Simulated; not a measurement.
# F6MoNa, r2SCAN: a self-consistent calculation at fixed positions

Program: an electronic-structure code (development build), plane waves with its own PAW datasets. The cell is a slab in vacuum. It was generated, and needn't be a real material.

## Input

Lengths are in Å, energies in eV and positions fractional. Keys for the starting density, mixing and convergence are left out.

```yaml
crystal:
  lattice:
    - [5.732006, 0.0, 0.0]
    - [0.001403, 5.73369, 0.0]
    - [0.0, 0.0, 12.132541]
  atoms:
    - { symbol: F, position: [0.121726, 0.687706, 0.074815] }
    - { symbol: F, position: [0.113366, 0.111986, 0.077661] }
    - { symbol: F, position: [0.678035, 0.117649, 0.073158] }
    - { symbol: F, position: [0.682067, 0.683525, 0.071023] }
    - { symbol: F, position: [0.908614, 0.885789, 0.204794] }
    - { symbol: F, position: [0.391678, 0.383696, 0.259971] }
    - { symbol: Mo, position: [0.904, 0.901122, 0.07164] }
    - { symbol: Na, position: [0.388665, 0.387058, 0.061801] }
kpoints:
  mp_grid: { grid: [3, 3, 1], shift: [0.5, 0.5, 0.0] }
magnetization:
  spin_polarized: false
scf:
  occupations: { method: gaussian, width: 0.1652 }
  lower_state_search: "off"
hamiltonian:
  pseudopotentials: { kind: paw }
  xc: r2scan
basis:
  ecutwfc: 500
```

## Result

- Free energy: -11312.2709 eV per cell, -1414.0339 eV per atom (its zero depends on the PAW datasets)
- Energy extrapolated to zero smearing: -11312.1920 eV per cell
- Valence electrons: 65
- k-points at the start of the run: 5
- Spin: not polarised

Electrons near each atom are the smooth valence density's integral over a sphere (radii in Å: F 0.96, Mo 1.40, Na 1.40). The spheres may overlap, only waves up to 11 Å⁻¹ are summed, and the values aren't ionic charges.

| Atom | Electrons |
|---|---|
| F 1 | 6.87 |
| F 2 | 6.90 |
| F 3 | 6.83 |
| F 4 | 6.83 |
| F 5 | 6.94 |
| F 6 | 6.59 |
| Mo 7 | 15.72 |
| Na 8 | 8.29 |

Long-wave Fourier components of the smooth valence density, as the integral over the cell of the density times exp(-iG·r), in electrons:

| h k l | d, Å | Re | Im |
|---|---|---|---|
| 0 0 1 | 12.133 | 45.8 | -35.5 |
| 0 0 2 | 6.066 | 16.2 | -38.7 |
| 0 1 0 | 5.734 | 7.48 | 4.44 |
| 1 0 0 | 5.732 | 7.30 | 3.51 |
| 0 1 1 | 5.184 | 9.84 | 2.16 |
| 0 1 -1 | 5.184 | 6.43 | 8.87 |
| 1 0 1 | 5.183 | 8.78 | 1.45 |
| 1 0 -1 | 5.183 | 6.84 | 8.45 |
| 0 1 2 | 4.167 | 10.3 | -5.91 |
| 0 1 -2 | 4.167 | -1.96 | 12.1 |
| 1 0 2 | 4.166 | 8.80 | -5.63 |
| 1 0 -2 | 4.166 | -1.76 | 12.4 |
| 1 1 0 | 4.054 | 7.89 | 29.2 |
| 1 -1 0 | 4.053 | 29.9 | -1.64 |

This state isn't known to be the ground state.
